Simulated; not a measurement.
# Sn4Pd4Er4, a composed functional: a self-consistent calculation at fixed positions

Program: an electronic-structure code (development build), plane waves with its own PAW datasets. The cell is a known structure type with other elements put in, at an estimated volume. It was generated, and needn't be a real material.

## Input

Lengths are in Å, energies in eV and positions fractional. Keys for the starting density, mixing and convergence are left out.

```yaml
crystal:
  lattice:
    - [7.108062, 0.0, 0.0]
    - [0.0, 4.4987, 0.0]
    - [0.0, 0.0, 7.7097]
  atoms:
    - { symbol: Sn, position: [0.301, 0.25, 0.41] }
    - { symbol: Sn, position: [0.199, 0.75, 0.91] }
    - { symbol: Sn, position: [0.801, 0.25, 0.09] }
    - { symbol: Sn, position: [0.699, 0.75, 0.59] }
    - { symbol: Pd, position: [0.199, 0.25, 0.09] }
    - { symbol: Pd, position: [0.301, 0.75, 0.59] }
    - { symbol: Pd, position: [0.699, 0.25, 0.41] }
    - { symbol: Pd, position: [0.801, 0.75, 0.91] }
    - { symbol: Er, position: [0.0, 0.25, 0.7] }
    - { symbol: Er, position: [0.5, 0.75, 0.2] }
    - { symbol: Er, position: [0.5, 0.25, 0.8] }
    - { symbol: Er, position: [0.0, 0.75, 0.3] }
kpoints:
  mp_grid: { grid: [3, 4, 3], shift: [0.5, 0.0, 0.0] }
magnetization:
  spin_polarized: false
scf:
  occupations: { method: gaussian, width: 0.0725 }
  lower_state_search: "off"
hamiltonian:
  pseudopotentials: { kind: paw }
  xc:
    exchange: { pbe: { weight: 1.0, kappa: 0.983, mu: 0.2422 } }
    correlation: { pbe: { weight: 1.0, beta: 0.0862 } }
basis:
  ecutwfc: 420
```

## Result

- Free energy: -100555.0195 eV per cell, -8379.5850 eV per atom (its zero depends on the PAW datasets)
- Energy extrapolated to zero smearing: -100554.8439 eV per cell
- Valence electrons: 216
- k-points at the start of the run: 12
- Spin: not polarised

Electrons near each atom are the smooth valence density's integral over a sphere (radii in Å: Sn 1.40, Pd 1.40, Er 1.40). The spheres may overlap, only waves up to 11 Å⁻¹ are summed, and the values aren't ionic charges.

| Atom | Electrons |
|---|---|
| Sn 1 | 12.53 |
| Sn 2 | 12.53 |
| Sn 3 | 12.53 |
| Sn 4 | 12.53 |
| Pd 5 | 17.49 |
| Pd 6 | 17.49 |
| Pd 7 | 17.49 |
| Pd 8 | 17.49 |
| Er 9 | 20.04 |
| Er 10 | 20.04 |
| Er 11 | 20.04 |
| Er 12 | 20.04 |

Long-wave Fourier components of the smooth valence density, as its integral over the cell times exp(-iG·r), in electrons:

| h k l | d, Å | Re | Im |
|---|---|---|---|
| 1 0 1 | 5.226 | 5.48 | 0.00 |
| 1 0 -1 | 5.226 | 5.48 | 0.00 |
| 0 1 1 | 3.886 | 13.0 | 0.00 |
| 0 1 -1 | 3.886 | -13.0 | 0.00 |
| 0 0 2 | 3.855 | -14.0 | 0.00 |
| 2 0 0 | 3.554 | -7.89 | 0.00 |
| 1 1 1 | 3.409 | -12.0 | 0.00 |
| 1 1 -1 | 3.409 | -12.0 | 0.00 |
| 1 -1 1 | 3.409 | 12.0 | 0.00 |
| 1 -1 -1 | 3.409 | 12.0 | 0.00 |
| 1 0 2 | 3.389 | -12.9 | 0.00 |
| 1 0 -2 | 3.389 | 12.9 | 0.00 |
| 2 0 1 | 3.228 | -4.62 | 0.00 |
| 2 0 -1 | 3.228 | 4.62 | 0.00 |

This state isn't known to be the ground state.
